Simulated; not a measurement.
# Se2Lu2, PBEsol: a self-consistent calculation at fixed positions

Program: an electronic-structure code (development build), plane waves with its own PAW datasets. The cell is strained, with displaced atoms. It was generated, and needn't be a real material.

## Input

Lengths are in Å, energies in eV and positions fractional. Keys for the starting density, mixing and convergence are left out.

```yaml
crystal:
  lattice:
    - [-2.847909, -0.014629, 2.782077]
    - [2.881367, -0.004815, 2.815535]
    - [0.009814, 5.657911, -0.019443]
  atoms:
    - { symbol: Se, position: [0.0101, 0.067059, 0.48628] }
    - { symbol: Se, position: [0.515073, 0.497741, 0.966083] }
    - { symbol: Lu, position: [0.975758, 0.029283, 0.021125] }
    - { symbol: Lu, position: [0.452327, 0.50031, 0.50937] }
kpoints:
  mp_grid: { grid: [5, 5, 3], shift: [0.5, 0.0, 0.0] }
magnetization:
  spin_polarized: false
scf:
  occupations: { method: methfessel_paxton, width: 0.0135 }
  lower_state_search: "off"
hamiltonian:
  pseudopotentials: { kind: paw }
  xc: pbesol
basis:
  ecutwfc: 420
```

## Result

- Free energy: -40076.7947 eV per cell, -10019.1987 eV per atom (its zero depends on the PAW datasets)
- Energy extrapolated to zero smearing: -40076.7947 eV per cell
- Valence electrons: 82
- k-points at the start of the run: 38
- Spin: not polarised

Electrons near each atom are the smooth valence density's integral over a sphere (radii in Å: Se 1.40, Lu 1.40). The spheres may overlap, only waves up to 11 Å⁻¹ are summed, and the values aren't ionic charges.

| Atom | Electrons |
|---|---|
| Se 1 | 15.30 |
| Se 2 | 15.24 |
| Lu 3 | 22.95 |
| Lu 4 | 23.05 |

Long-wave Fourier components of the smooth valence density, as its integral over the cell times exp(-iG·r), in electrons:

| h k l | d, Å | Re | Im |
|---|---|---|---|
| 0 0 1 | 5.658 | -0.43 | 0.15 |
| 0 1 0 | 4.027 | -1.48 | -9.04 |
| 1 0 0 | 3.980 | 0.69 | -2.44 |
| 0 1 -1 | 3.285 | 14.7 | 8.07 |
| 0 1 1 | 3.277 | 13.0 | -5.55 |
| 1 0 -1 | 3.267 | 11.8 | 16.7 |
| 1 0 1 | 3.244 | 12.5 | 3.02 |
| 1 -1 0 | 2.865 | 52.1 | 13.0 |
| 0 0 2 | 2.829 | 52.3 | -0.22 |
| 1 1 0 | 2.799 | 51.7 | -1.34 |
| 1 -1 -1 | 2.559 | -0.88 | -4.16 |
| 1 -1 1 | 2.552 | 0.98 | -3.73 |
| 1 1 -1 | 2.515 | 2.01 | -1.41 |
| 1 1 1 | 2.502 | 0.92 | -1.12 |

This state isn't known to be the ground state.
